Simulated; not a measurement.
# Y4Pd4Pb2, r2SCAN: a self-consistent calculation at fixed positions

Program: an electronic-structure code (development build), plane waves with its own PAW datasets. The cell matches entry 1532869 of the Crystallography Open Database, at 1.017 times its volume per atom.

## Input

Lengths are in Å, energies in eV and positions fractional. Keys for the starting density, mixing and convergence are left out.

```yaml
crystal:
  lattice:
    - [7.77067285, 0.0, 0.0]
    - [0.0, 7.77067285, 0.0]
    - [0.0, 0.0, 3.69907039]
  atoms:
    - { symbol: "Y", position: [0.1734, 0.6734, 0.5] }
    - { symbol: "Y", position: [0.3266, 0.1734, 0.5] }
    - { symbol: "Y", position: [0.8266, 0.3266, 0.5] }
    - { symbol: "Y", position: [0.6734, 0.8266, 0.5] }
    - { symbol: Pd, position: [0.3749, 0.8749, 0.0] }
    - { symbol: Pd, position: [0.1251, 0.3749, 0.0] }
    - { symbol: Pd, position: [0.6251, 0.1251, 0.0] }
    - { symbol: Pd, position: [0.8749, 0.6251, 0.0] }
    - { symbol: Pb, position: [0.0, 0.0, 0.0] }
    - { symbol: Pb, position: [0.5, 0.5, 0.0] }
kpoints:
  mp_grid: { grid: [3, 3, 5], shift: [0.0, 0.0, 0.5] }
magnetization:
  spin_polarized: false
scf:
  occupations: { method: gaussian, width: 0.0394 }
  lower_state_search: "off"
hamiltonian:
  pseudopotentials: { kind: paw }
  xc: r2scan
basis:
  ecutwfc: 500
```

## Result

- Free energy: -67232.8427 eV per cell, -6723.2843 eV per atom (its zero depends on the PAW datasets)
- Energy extrapolated to zero smearing: -67232.8402 eV per cell
- Valence electrons: 144
- k-points at the start of the run: 9
- Spin: not polarised

Electrons near each atom are the smooth valence density's integral over a sphere (radii in Å: Y 1.40, Pd 1.40, Pb 1.40). The spheres may overlap, only waves up to 11 Å⁻¹ are summed, and the values aren't ionic charges.

| Atom | Electrons |
|---|---|
| Y 1 | 8.85 |
| Y 2 | 8.85 |
| Y 3 | 8.85 |
| Y 4 | 8.85 |
| Pd 5 | 17.43 |
| Pd 6 | 17.43 |
| Pd 7 | 17.43 |
| Pd 8 | 17.43 |
| Pb 9 | 12.13 |
| Pb 10 | 12.13 |

Long-wave Fourier components of the smooth valence density, as its integral over the cell times exp(-iG·r), in electrons:

| h k l | d, Å | Re | Im |
|---|---|---|---|
| 1 1 0 | 5.495 | -16.0 | 0.00 |
| 1 -1 0 | 5.495 | -16.0 | 0.00 |
| 0 2 0 | 3.885 | 3.49 | 0.00 |
| 2 0 0 | 3.885 | 3.49 | 0.00 |
| 0 0 1 | 3.699 | 46.4 | 0.00 |
| 1 2 0 | 3.475 | 19.1 | 0.00 |
| 1 -2 0 | 3.475 | -19.1 | 0.00 |
| 2 1 0 | 3.475 | -19.1 | 0.00 |
| 2 -1 0 | 3.475 | 19.1 | 0.00 |
| 1 1 1 | 3.068 | -3.79 | 0.00 |
| 1 1 -1 | 3.068 | -3.79 | 0.00 |
| 1 -1 1 | 3.068 | -3.79 | 0.00 |
| 1 -1 -1 | 3.068 | -3.79 | 0.00 |
| 2 2 0 | 2.747 | 19.8 | 0.00 |

This state isn't known to be the ground state.
